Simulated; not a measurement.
# Sc6Os2C8, PBE: a self-consistent calculation at fixed positions

Program: an electronic-structure code (development build), plane waves with its own PAW datasets. The cell matches entry 4302611 of the Crystallography Open Database, at 0.982 times its volume per atom.

## Input

Lengths are in Å, energies in eV and positions fractional. Keys for the starting density, mixing and convergence are left out.

```yaml
crystal:
  lattice:
    - [0.0, 0.0, 12.28382249]
    - [3.30739709, 0.0, 0.0]
    - [0.0, 4.45287323, 0.0]
  atoms:
    - { symbol: Sc, position: [0.0, 0.0, 0.5] }
    - { symbol: Sc, position: [0.5, 0.5, 0.0] }
    - { symbol: Sc, position: [0.19096, 0.0, 0.0] }
    - { symbol: Sc, position: [0.69096, 0.5, 0.5] }
    - { symbol: Sc, position: [0.30904, 0.5, 0.5] }
    - { symbol: Sc, position: [0.80904, 0.0, 0.0] }
    - { symbol: Os, position: [0.0, 0.5, 0.0] }
    - { symbol: Os, position: [0.5, 0.0, 0.5] }
    - { symbol: C, position: [0.37139, 0.0, 0.1614] }
    - { symbol: C, position: [0.87139, 0.5, 0.6614] }
    - { symbol: C, position: [0.37139, 0.0, 0.8386] }
    - { symbol: C, position: [0.87139, 0.5, 0.3386] }
    - { symbol: C, position: [0.12861, 0.5, 0.3386] }
    - { symbol: C, position: [0.62861, 0.0, 0.8386] }
    - { symbol: C, position: [0.12861, 0.5, 0.6614] }
    - { symbol: C, position: [0.62861, 0.0, 0.1614] }
kpoints:
  mp_grid: { grid: [2, 5, 4], shift: [0.5, 0.5, 0.0] }
magnetization:
  spin_polarized: false
scf:
  occupations: { method: fermi_dirac }
hamiltonian:
  pseudopotentials: { kind: paw }
  xc: pbe
basis:
  ecutwfc: 420
```

## Result

- Free energy: -37598.5854 eV per cell, -2349.9116 eV per atom (its zero depends on the PAW datasets)
- Energy extrapolated to zero smearing: -37598.5088 eV per cell
- Valence electrons: 130
- k-points at the start of the run: 9
- Spin: not polarised

Electrons near each atom are the smooth valence density's integral over a sphere (radii in Å: Sc 1.40, Os 1.40, C 1.06). The spheres may overlap, only waves up to 11 Å⁻¹ are summed, and the values aren't ionic charges.

| Atom | Electrons |
|---|---|
| Sc 1 | 10.10 |
| Sc 2 | 10.10 |
| Sc 3 | 9.95 |
| Sc 4 | 9.95 |
| Sc 5 | 9.95 |
| Sc 6 | 9.95 |
| Os 7 | 15.18 |
| Os 8 | 15.18 |
| C 9 | 4.18 |
| C 10 | 4.18 |
| C 11 | 4.18 |
| C 12 | 4.18 |
| C 13 | 4.18 |
| C 14 | 4.18 |
| C 15 | 4.18 |
| C 16 | 4.18 |

Long-wave Fourier components of the smooth valence density, as its integral over the cell times exp(-iG·r), in electrons:

| h k l | d, Å | Re | Im |
|---|---|---|---|
| 2 0 0 | 6.142 | 17.5 | 0.00 |
| 1 0 1 | 4.186 | 10.4 | 0.00 |
| 1 0 -1 | 4.186 | 10.4 | 0.00 |
| 1 1 0 | 3.194 | -10.0 | 0.00 |
| 1 -1 0 | 3.194 | -10.0 | 0.00 |
| 4 0 0 | 3.071 | 14.7 | 0.00 |
| 3 0 1 | 3.014 | -10.0 | 0.00 |
| 3 0 -1 | 3.014 | -10.0 | 0.00 |
| 0 1 1 | 2.655 | 4.40 | 0.00 |
| 0 1 -1 | 2.655 | 4.40 | 0.00 |
| 3 1 0 | 2.573 | -11.7 | 0.00 |
| 3 -1 0 | 2.573 | -11.7 | 0.00 |
| 2 1 1 | 2.437 | -40.3 | 0.00 |
| 2 1 -1 | 2.437 | -40.3 | 0.00 |

This state isn't known to be the ground state.
